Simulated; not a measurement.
# Co2N4H2, HSE06: a self-consistent calculation at fixed positions

Program: an electronic-structure code (development build), plane waves with its own PAW datasets. The cell is a known structure type with other elements put in, at an estimated volume. It was generated, and needn't be a real material.

## Input

Lengths are in Å, energies in eV and positions fractional. Keys for the starting density, mixing and convergence are left out.

```yaml
crystal:
  lattice:
    - [-3.837581, 0.0, 0.0]
    - [0.0, 0.0, 3.034366]
    - [0.0, 6.148062, 1.517183]
  atoms:
    - { symbol: Co, position: [0.75, 0.19, 0.62] }
    - { symbol: Co, position: [0.25, 0.81, 0.38] }
    - { symbol: "N", position: [0.75, 0.81, 0.38] }
    - { symbol: "N", position: [0.25, 0.19, 0.62] }
    - { symbol: "N", position: [0.75, 0.577, 0.846] }
    - { symbol: "N", position: [0.25, 0.423, 0.154] }
    - { symbol: H, position: [0.0, 0.0, 0.0] }
    - { symbol: H, position: [0.5, 0.0, 0.0] }
kpoints:
  mp_grid: { grid: [3, 4, 2], shift: [0, 0, 0] }
magnetization:
  spin_polarized: false
scf:
  occupations: { method: fermi_dirac }
hamiltonian:
  pseudopotentials: { kind: paw }
  xc: hse06
basis:
  ecutwfc: 420
```

## Result

The hybrid ran on the mesh above. Its free energy and density were then corrected to a 5×6×3 mesh, by adding the change that a PBE run showed between the two meshes.

- Free energy: -11800.0347 eV per cell, -1475.0043 eV per atom (its zero depends on the PAW datasets)
- Valence electrons: 56
- k-points at the start of the run: 12
- Spin: not polarised

Electrons near each atom are the smooth valence density's integral over a sphere (radii in Å: Co 1.39, N 1.02, H 0.66). The spheres may overlap, only waves up to 11 Å⁻¹ are summed, and the values aren't ionic charges.

| Atom | Electrons |
|---|---|
| Co 1 | 17.31 |
| Co 2 | 17.31 |
| N 3 | 4.68 |
| N 4 | 4.68 |
| N 5 | 4.38 |
| N 6 | 4.38 |
| H 7 | 0.34 |
| H 8 | 0.34 |

Long-wave Fourier components of the smooth valence density, as its integral over the cell times exp(-iG·r), in electrons:

| h k l | d, Å | Re | Im |
|---|---|---|---|
| 0 0 1 | 6.148 | -22.6 | 0.00 |
| 1 0 1 | 3.255 | -18.6 | 0.00 |
| 1 0 -1 | 3.255 | 18.6 | 0.00 |
| 0 0 2 | 3.074 | 0.68 | 0.00 |
| 0 1 0 | 2.946 | 6.76 | 0.00 |
| 0 1 1 | 2.946 | 6.76 | 0.00 |
| 0 1 2 | 2.439 | -24.9 | 0.00 |
| 0 1 -1 | 2.439 | -24.9 | 0.00 |
| 1 0 2 | 2.399 | 11.9 | 0.00 |
| 1 0 -2 | 2.399 | -11.9 | 0.00 |
| 1 1 0 | 2.337 | 13.0 | 0.00 |
| 1 1 1 | 2.337 | -13.0 | 0.00 |
| 1 -1 0 | 2.337 | -13.0 | 0.00 |
| 1 -1 -1 | 2.337 | 13.0 | 0.00 |

This state isn't known to be the ground state.
